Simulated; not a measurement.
# Rh3YB2, a composed functional: a self-consistent calculation at fixed positions

Program: an electronic-structure code (development build), plane waves with its own PAW datasets. The cell is a known structure type with other elements put in, at an estimated volume. It was generated, and needn't be a real material.

## Input

Lengths are in Å, energies in eV and positions fractional. Keys for the starting density, mixing and convergence are left out.

```yaml
crystal:
  lattice:
    - [2.63637258, 4.56632971, 0.0]
    - [-2.63637258, 4.56632971, 0.0]
    - [0.0, 0.0, 3.12552189]
  atoms:
    - { symbol: Rh, position: [0.5, 0.5, 0.5] }
    - { symbol: Rh, position: [0.5, 0.0, 0.5] }
    - { symbol: Rh, position: [0.0, 0.5, 0.5] }
    - { symbol: "Y", position: [0.0, 0.0, 0.0] }
    - { symbol: B, position: [0.3333, 0.3334, 0.0] }
    - { symbol: B, position: [0.6666, 0.6667, 0.0] }
kpoints:
  mp_grid: { grid: [4, 4, 6], shift: [0.0, 0.0, 0.5] }
magnetization:
  spin_polarized: false
scf:
  occupations: { method: fermi_dirac, width: 0.0156 }
  lower_state_search: "off"
hamiltonian:
  pseudopotentials: { kind: paw }
  xc:
    exchange: { pbe: { weight: 1.0, kappa: 0.853, mu: 0.1615 } }
    correlation: pbe
basis:
  ecutwfc: 420
```

## Result

- Free energy: -23205.3082 eV per cell, -3867.5514 eV per atom (its zero depends on the PAW datasets)
- Energy extrapolated to zero smearing: -23205.3073 eV per cell
- Valence electrons: 68
- k-points at the start of the run: 21
- Spin: not polarised

Electrons near each atom are the smooth valence density's integral over a sphere (radii in Å: Rh 1.40, Y 1.40, B 1.15). The spheres may overlap, only waves up to 11 Å⁻¹ are summed, and the values aren't ionic charges.

| Atom | Electrons |
|---|---|
| Rh 1 | 16.80 |
| Rh 2 | 16.80 |
| Rh 3 | 16.80 |
| Y 4 | 9.00 |
| B 5 | 3.10 |
| B 6 | 3.10 |

Long-wave Fourier components of the smooth valence density, as its integral over the cell times exp(-iG·r), in electrons:

| h k l | d, Å | Re | Im |
|---|---|---|---|
| 0 1 0 | 4.566 | -8.21 | 0.00 |
| 1 0 0 | 4.566 | -8.21 | 0.00 |
| 1 1 0 | 4.566 | -8.21 | 0.00 |
| 0 0 1 | 3.126 | -24.8 | 0.00 |
| 1 -1 0 | 2.636 | -3.07 | 0.00 |
| 1 2 0 | 2.636 | -3.07 | 0.00 |
| 2 1 0 | 2.636 | -3.07 | 0.00 |
| 0 1 1 | 2.579 | 12.6 | 0.00 |
| 0 1 -1 | 2.579 | 12.6 | 0.00 |
| 1 0 1 | 2.579 | 12.6 | 0.00 |
| 1 0 -1 | 2.579 | 12.6 | 0.00 |
| 1 1 1 | 2.579 | 12.6 | 0.00 |
| 1 1 -1 | 2.579 | 12.6 | 0.00 |
| 0 2 0 | 2.283 | 26.7 | 0.00 |

This state isn't known to be the ground state.
